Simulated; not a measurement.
# Zn4Ge2, PBE: a self-consistent calculation at fixed positions

Program: an electronic-structure code (development build), plane waves with its own PAW datasets. The cell is a known structure type with other elements put in, then strained and with its atoms displaced. It was generated, and needn't be a real material.

## Input

Lengths are in Å, energies in eV and positions fractional. Keys for the starting density, mixing and convergence are left out.

```yaml
crystal:
  lattice:
    - [-2.083429, 3.543223, 3.434114]
    - [4.214081, 0.030555, -0.001555]
    - [2.13317, 3.486887, -3.346737]
  atoms:
    - { symbol: Zn, position: [0.212057, 0.136006, 0.92256] }
    - { symbol: Zn, position: [0.599778, 0.149446, 0.290174] }
    - { symbol: Zn, position: [0.777139, 0.85752, 0.08628] }
    - { symbol: Zn, position: [0.416389, 0.891157, 0.702606] }
    - { symbol: Ge, position: [0.768158, 0.488603, 0.764195] }
    - { symbol: Ge, position: [0.167421, 0.45655, 0.261209] }
kpoints:
  mp_grid: { grid: [4, 5, 4], shift: [0.5, 0.5, 0.0] }
magnetization:
  spin_polarized: false
scf:
  occupations: { method: fermi_dirac }
  lower_state_search: "off"
hamiltonian:
  pseudopotentials: { kind: paw }
  xc: pbe
basis:
  ecutwfc: 420
```

## Result

- Free energy: -21863.7510 eV per cell, -3643.9585 eV per atom (its zero depends on the PAW datasets)
- Energy extrapolated to zero smearing: -21863.7158 eV per cell
- Valence electrons: 76
- k-points at the start of the run: 40
- Spin: not polarised

Electrons near each atom are the smooth valence density's integral over a sphere (radii in Å: Zn 1.40, Ge 1.40). The spheres may overlap, only waves up to 11 Å⁻¹ are summed, and the values aren't ionic charges.

| Atom | Electrons |
|---|---|
| Zn 1 | 11.50 |
| Zn 2 | 11.59 |
| Zn 3 | 11.57 |
| Zn 4 | 11.53 |
| Ge 5 | 12.84 |
| Ge 6 | 12.71 |

Long-wave Fourier components of the smooth valence density, as its integral over the cell times exp(-iG·r), in electrons:

| h k l | d, Å | Re | Im |
|---|---|---|---|
| 1 0 0 | 4.941 | -5.82 | 2.52 |
| 0 0 1 | 4.818 | 12.4 | -0.63 |
| 0 1 1 | 3.637 | -1.29 | 1.35 |
| 1 -1 0 | 3.591 | -6.15 | -1.32 |
| 1 -1 -1 | 3.580 | -1.73 | -1.37 |
| 0 1 0 | 3.577 | 3.71 | -4.97 |
| 1 0 1 | 3.514 | 6.04 | -2.74 |
| 1 0 -1 | 3.389 | 8.14 | 5.51 |
| 1 1 1 | 2.539 | 27.7 | 2.15 |
| 2 -1 0 | 2.509 | 24.4 | 3.57 |
| 0 1 2 | 2.506 | 28.8 | -0.04 |
| 1 1 0 | 2.495 | -18.4 | -2.54 |
| 2 -1 -1 | 2.482 | -17.8 | -3.43 |
| 1 -1 1 | 2.475 | 32.1 | -0.97 |

This state isn't known to be the ground state.
